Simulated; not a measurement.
# Cd2Cr4O8, r2SCAN: a self-consistent calculation at fixed positions

Program: an electronic-structure code (development build), plane waves with its own PAW datasets. The cell is a known structure type with other elements put in, at an estimated volume. It was generated, and needn't be a real material.

## Input

Lengths are in Å, energies in eV and positions fractional. Keys for the starting density, mixing and convergence are left out.

```yaml
crystal:
  lattice:
    - [0.0, 4.43556212, 4.43556212]
    - [4.43556212, 0.0, 4.43556212]
    - [4.43556212, 4.43556212, 0.0]
  atoms:
    - { symbol: Cd, position: [0.125, 0.125, 0.125] }
    - { symbol: Cd, position: [0.875, 0.875, 0.875] }
    - { symbol: Cr, position: [0.5, 0.5, 0.5] }
    - { symbol: Cr, position: [0.0, 0.5, 0.5] }
    - { symbol: Cr, position: [0.5, 0.5, 0.0] }
    - { symbol: Cr, position: [0.5, 0.0, 0.5] }
    - { symbol: O, position: [0.26265, 0.26265, 0.26265] }
    - { symbol: O, position: [0.28795, 0.73735, 0.73735] }
    - { symbol: O, position: [0.26265, 0.26265, 0.71205] }
    - { symbol: O, position: [0.73735, 0.28795, 0.73735] }
    - { symbol: O, position: [0.71205, 0.26265, 0.26265] }
    - { symbol: O, position: [0.73735, 0.73735, 0.73735] }
    - { symbol: O, position: [0.26265, 0.71205, 0.26265] }
    - { symbol: O, position: [0.73735, 0.73735, 0.28795] }
kpoints:
  mp_grid: { grid: [4, 4, 4], shift: [0.0, 0.0, 0.0] }
magnetization:
  spin_polarized: false
scf:
  occupations: { method: fermi_dirac }
  lower_state_search: "off"
hamiltonian:
  pseudopotentials: { kind: paw }
  xc: r2scan
basis:
  ecutwfc: 500
```

## Result

- Free energy: -34613.0184 eV per cell, -2472.3585 eV per atom (its zero depends on the PAW datasets)
- Energy extrapolated to zero smearing: -34612.6408 eV per cell
- Valence electrons: 144
- k-points at the start of the run: 8
- Spin: not polarised

Electrons near each atom are the smooth valence density's integral over a sphere (radii in Å: Cd 1.40, Cr 1.40, O 0.95). The spheres may overlap, only waves up to 11 Å⁻¹ are summed, and the values aren't ionic charges.

| Atom | Electrons |
|---|---|
| Cd 1 | 18.92 |
| Cd 2 | 18.92 |
| Cr 3 | 13.34 |
| Cr 4 | 13.34 |
| Cr 5 | 13.34 |
| Cr 6 | 13.34 |
| O 7 | 5.67 |
| O 8 | 5.67 |
| O 9 | 5.67 |
| O 10 | 5.67 |
| O 11 | 5.67 |
| O 12 | 5.67 |
| O 13 | 5.67 |
| O 14 | 5.67 |

Long-wave Fourier components of the smooth valence density, as its integral over the cell times exp(-iG·r), in electrons:

| h k l | d, Å | Re | Im |
|---|---|---|---|
| 0 0 1 | 5.122 | -4.67 | 0.00 |
| 0 1 0 | 5.122 | -4.67 | 0.00 |
| 1 0 0 | 5.122 | -4.67 | 0.00 |
| 1 1 1 | 5.122 | 4.67 | 0.00 |
| 0 1 -1 | 3.136 | 28.6 | 0.00 |
| 1 0 -1 | 3.136 | 28.6 | 0.00 |
| 1 1 2 | 3.136 | -28.6 | 0.00 |
| 1 2 1 | 3.136 | -28.6 | 0.00 |
| 1 -1 0 | 3.136 | 28.6 | 0.00 |
| 2 1 1 | 3.136 | -28.6 | 0.00 |
| 0 1 2 | 2.675 | -33.3 | 0.00 |
| 0 2 1 | 2.675 | -33.3 | 0.00 |
| 1 0 2 | 2.675 | -33.3 | 0.00 |
| 1 1 -1 | 2.675 | 33.3 | 0.00 |

This state isn't known to be the ground state.
